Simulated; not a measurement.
# ScV2O8K3, PBEsol: a self-consistent calculation at fixed positions

Program: an electronic-structure code (development build), plane waves with its own PAW datasets. The cell is disordered. It was generated, and needn't be a real material.

## Input

Lengths are in Å, energies in eV and positions fractional. Keys for the starting density, mixing and convergence are left out.

```yaml
crystal:
  lattice:
    - [6.17522, 0.206819, 0.802678]
    - [0.111548, 6.619966, -0.803151]
    - [-0.199815, 0.241074, 5.580018]
  atoms:
    - { symbol: Sc, position: [0.108509, 0.882104, 0.10094] }
    - { symbol: V, position: [0.748352, 0.662636, 0.877634], spin: 2.0 }
    - { symbol: V, position: [0.020756, 0.463091, 0.416022], spin: 2.0 }
    - { symbol: O, position: [0.404595, 0.759446, 0.808135] }
    - { symbol: O, position: [0.646429, 0.22466, 0.031794] }
    - { symbol: O, position: [0.850428, 0.392901, 0.077412] }
    - { symbol: O, position: [0.205688, 0.417504, 0.042411] }
    - { symbol: O, position: [0.182475, 0.753466, 0.466813] }
    - { symbol: O, position: [0.466522, 0.034681, 0.956474] }
    - { symbol: O, position: [0.178625, 0.627054, 0.734208] }
    - { symbol: O, position: [0.026256, 0.424362, 0.820752] }
    - { symbol: K, position: [0.522056, 0.511397, 0.405868] }
    - { symbol: K, position: [0.943495, 0.06533, 0.649546] }
    - { symbol: K, position: [0.470061, 0.016841, 0.4383] }
kpoints:
  mp_grid: { grid: [3, 3, 3], shift: [0.0, 0.5, 0.0] }
magnetization:
  spin_polarized: true
scf:
  occupations: { method: fermi_dirac, width: 0.0239 }
hamiltonian:
  pseudopotentials: { kind: paw }
  xc: pbesol
basis:
  ecutwfc: 420
```

## Result

- Free energy: -16895.2773 eV per cell, -1206.8055 eV per atom (its zero depends on the PAW datasets)
- Energy extrapolated to zero smearing: -16895.2693 eV per cell
- Valence electrons: 112
- k-points at the start of the run: 14
- Spin: collinear
- Total spin moment of the cell: about -0.1 μB

Electrons near each atom are the smooth valence density's integral over a sphere (radii in Å: Sc 1.40, V 1.40, O 0.95, K 1.40). The spheres may overlap, only waves up to 11 Å⁻¹ are summed, and the values aren't ionic charges. The spin moments are the program's own, from other spheres that don't overlap.

| Atom | Electrons | Spin moment, μB |
|---|---|---|
| Sc 1 | 9.28 | 0.08 |
| V 2 | 11.74 | 2.18 |
| V 3 | 11.85 | -2.01 |
| O 4 | 5.43 | -0.09 |
| O 5 | 5.37 | -0.04 |
| O 6 | 5.45 | -0.03 |
| O 7 | 5.36 | -0.10 |
| O 8 | 5.53 | 0.08 |
| O 9 | 5.36 | -0.04 |
| O 10 | 5.43 | 0.21 |
| O 11 | 5.46 | -0.12 |
| K 12 | 7.93 | -0.01 |
| K 13 | 7.93 | -0.02 |
| K 14 | 7.89 | 0.00 |

Long-wave Fourier components of the smooth valence density, as its integral over the cell times exp(-iG·r), in electrons:

| h k l | d, Å | Re | Im |
|---|---|---|---|
| 0 1 0 | 6.643 | -14.8 | 9.89 |
| 1 0 0 | 6.197 | 11.9 | -5.54 |
| 0 0 1 | 5.545 | 7.98 | 6.62 |
| 1 1 0 | 4.629 | -5.22 | -5.18 |
| 1 -1 0 | 4.440 | -24.9 | -1.90 |
| 0 1 -1 | 4.439 | 11.8 | -2.70 |
| 1 0 1 | 4.349 | -5.67 | 10.9 |
| 0 1 1 | 4.096 | -8.40 | -1.29 |
| 1 0 -1 | 3.945 | 1.39 | 7.06 |
| 1 -1 1 | 3.698 | -8.08 | -5.36 |
| 1 1 1 | 3.582 | -1.85 | -5.97 |
| 1 1 -1 | 3.526 | -8.09 | 1.20 |
| 0 2 0 | 3.322 | 15.3 | 1.90 |
| 1 -1 -1 | 3.273 | 12.6 | -11.3 |

This state isn't known to be the ground state.
